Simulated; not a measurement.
# C4O8, RPBE: a self-consistent calculation at fixed positions

Program: an electronic-structure code (development build), plane waves with its own PAW datasets. The cell matches entry 1010492 of the Crystallography Open Database, at 1.000 times its volume per atom.

## Input

Lengths are in Å, energies in eV and positions fractional. Keys for the starting density, mixing and convergence are left out.

```yaml
crystal:
  lattice:
    - [5.62, 0.0, 0.0]
    - [0.0, 5.62, 0.0]
    - [0.0, 0.0, 5.62]
  atoms:
    - { symbol: C, position: [0.0, 0.0, 0.0] }
    - { symbol: C, position: [0.5, 0.0, 0.5] }
    - { symbol: C, position: [0.5, 0.5, 0.0] }
    - { symbol: C, position: [0.0, 0.5, 0.5] }
    - { symbol: O, position: [0.108, 0.108, 0.108] }
    - { symbol: O, position: [0.392, 0.892, 0.608] }
    - { symbol: O, position: [0.608, 0.392, 0.892] }
    - { symbol: O, position: [0.892, 0.608, 0.392] }
    - { symbol: O, position: [0.892, 0.892, 0.892] }
    - { symbol: O, position: [0.608, 0.108, 0.392] }
    - { symbol: O, position: [0.392, 0.608, 0.108] }
    - { symbol: O, position: [0.108, 0.392, 0.608] }
kpoints:
  mp_grid: { grid: [3, 3, 3], shift: [0.0, 0.0, 0.0] }
magnetization:
  spin_polarized: false
scf:
  occupations: { method: fermi_dirac }
  lower_state_search: "off"
hamiltonian:
  pseudopotentials: { kind: paw }
  xc: rpbe
basis:
  ecutwfc: 420
```

## Result

- Free energy: -5552.3810 eV per cell, -462.6984 eV per atom (its zero depends on the PAW datasets)
- Energy extrapolated to zero smearing: -5552.3810 eV per cell
- Valence electrons: 64
- k-points at the start of the run: 4
- Spin: not polarised

Electrons near each atom are the smooth valence density's integral over a sphere (radii in Å: C 1.06, O 0.95). The spheres may overlap, only waves up to 11 Å⁻¹ are summed, and the values aren't ionic charges.

| Atom | Electrons |
|---|---|
| C 1 | 7.33 |
| C 2 | 7.33 |
| C 3 | 7.33 |
| C 4 | 7.33 |
| O 5 | 6.29 |
| O 6 | 6.29 |
| O 7 | 6.29 |
| O 8 | 6.29 |
| O 9 | 6.29 |
| O 10 | 6.29 |
| O 11 | 6.29 |
| O 12 | 6.29 |

Long-wave Fourier components of the smooth valence density, as its integral over the cell times exp(-iG·r), in electrons:

| h k l | d, Å | Re | Im |
|---|---|---|---|
| 1 1 1 | 3.245 | 26.4 | 0.00 |
| 1 1 -1 | 3.245 | 26.4 | 0.00 |
| 1 -1 1 | 3.245 | 26.4 | 0.00 |
| 1 -1 -1 | 3.245 | 26.4 | 0.00 |
| 0 0 2 | 2.810 | 15.0 | 0.00 |
| 0 2 0 | 2.810 | 15.0 | 0.00 |
| 2 0 0 | 2.810 | 15.0 | 0.00 |
| 0 2 1 | 2.513 | -19.3 | 0.00 |
| 0 2 -1 | 2.513 | 19.3 | 0.00 |
| 1 0 2 | 2.513 | -19.3 | 0.00 |
| 1 0 -2 | 2.513 | 19.3 | 0.00 |
| 2 1 0 | 2.513 | -19.3 | 0.00 |
| 2 -1 0 | 2.513 | 19.3 | 0.00 |
| 1 1 2 | 2.294 | -13.8 | 0.00 |

This state isn't known to be the ground state.
